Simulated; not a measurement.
# SiHAsCa, HSE06 with spin-orbit coupling: a self-consistent calculation at fixed positions

Program: an electronic-structure code (development build), plane waves with its own PAW datasets. The cell is a known structure type with other elements put in, then strained and with its atoms displaced. It was generated, and needn't be a real material.

## Input

Lengths are in Å, energies in eV and positions fractional. Keys for the starting density, mixing and convergence are left out.

```yaml
crystal:
  lattice:
    - [1.980399, 3.573771, 0.044287]
    - [-2.071854, 3.626572, -0.072774]
    - [0.135353, -0.019017, 5.031951]
  atoms:
    - { symbol: Si, position: [0.619831, 0.678012, 0.551124] }
    - { symbol: H, position: [0.64358, 0.695011, 0.970791] }
    - { symbol: As, position: [0.348168, 0.326895, 0.416389] }
    - { symbol: Ca, position: [0.018046, 0.98588, 0.939323] }
kpoints:
  mp_grid: { grid: [3, 3, 2], shift: [0, 0, 0] }
magnetization:
  noncollinear: true
  spin_orbit: true
scf:
  occupations: { method: fermi_dirac }
hamiltonian:
  pseudopotentials: { kind: paw_fr }
  xc: hse06
basis:
  ecutwfc: 420
```

## Result

The hybrid ran on the mesh above. Its free energy and density were then corrected to a 5×5×4 mesh, by adding the change that a PBE run showed between the two meshes.

- Free energy: -7326.3962 eV per cell, -1831.5990 eV per atom (its zero depends on the PAW datasets)
- Valence electrons: 30
- k-points at the start of the run: 10
- Spin: spinor wavefunctions, with every site's spin moment under 0.01 μB

Electrons near each atom are the smooth valence density's integral over a sphere (radii in Å: Si 1.40, H 0.66, As 1.40, Ca 1.40). The spheres may overlap, only waves up to 11 Å⁻¹ are summed, and the values aren't ionic charges.

| Atom | Electrons |
|---|---|
| Si 1 | 3.33 |
| H 2 | 0.62 |
| As 3 | 14.15 |
| Ca 4 | 8.41 |

Long-wave Fourier components of the smooth valence density, as its integral over the cell times exp(-iG·r), in electrons:

| h k l | d, Å | Re | Im |
|---|---|---|---|
| 0 0 1 | 5.026 | -5.47 | -2.61 |
| 1 1 0 | 3.599 | 0.42 | 7.55 |
| 0 1 0 | 3.566 | 0.20 | -7.06 |
| 1 0 0 | 3.490 | -1.82 | -8.06 |
| 0 1 -1 | 2.983 | 14.4 | 3.74 |
| 1 1 -1 | 2.936 | 3.94 | -11.7 |
| 1 0 1 | 2.929 | 6.10 | 11.0 |
| 1 1 1 | 2.917 | 13.6 | -3.37 |
| 0 1 1 | 2.839 | 4.04 | 11.9 |
| 1 0 -1 | 2.808 | 13.7 | 1.83 |
| 0 0 2 | 2.513 | 8.76 | 10.7 |
| 0 1 -2 | 2.107 | -4.52 | -2.20 |
| 1 2 0 | 2.087 | 11.9 | 0.06 |
| 1 0 2 | 2.084 | 5.72 | -4.01 |

This state isn't known to be the ground state.
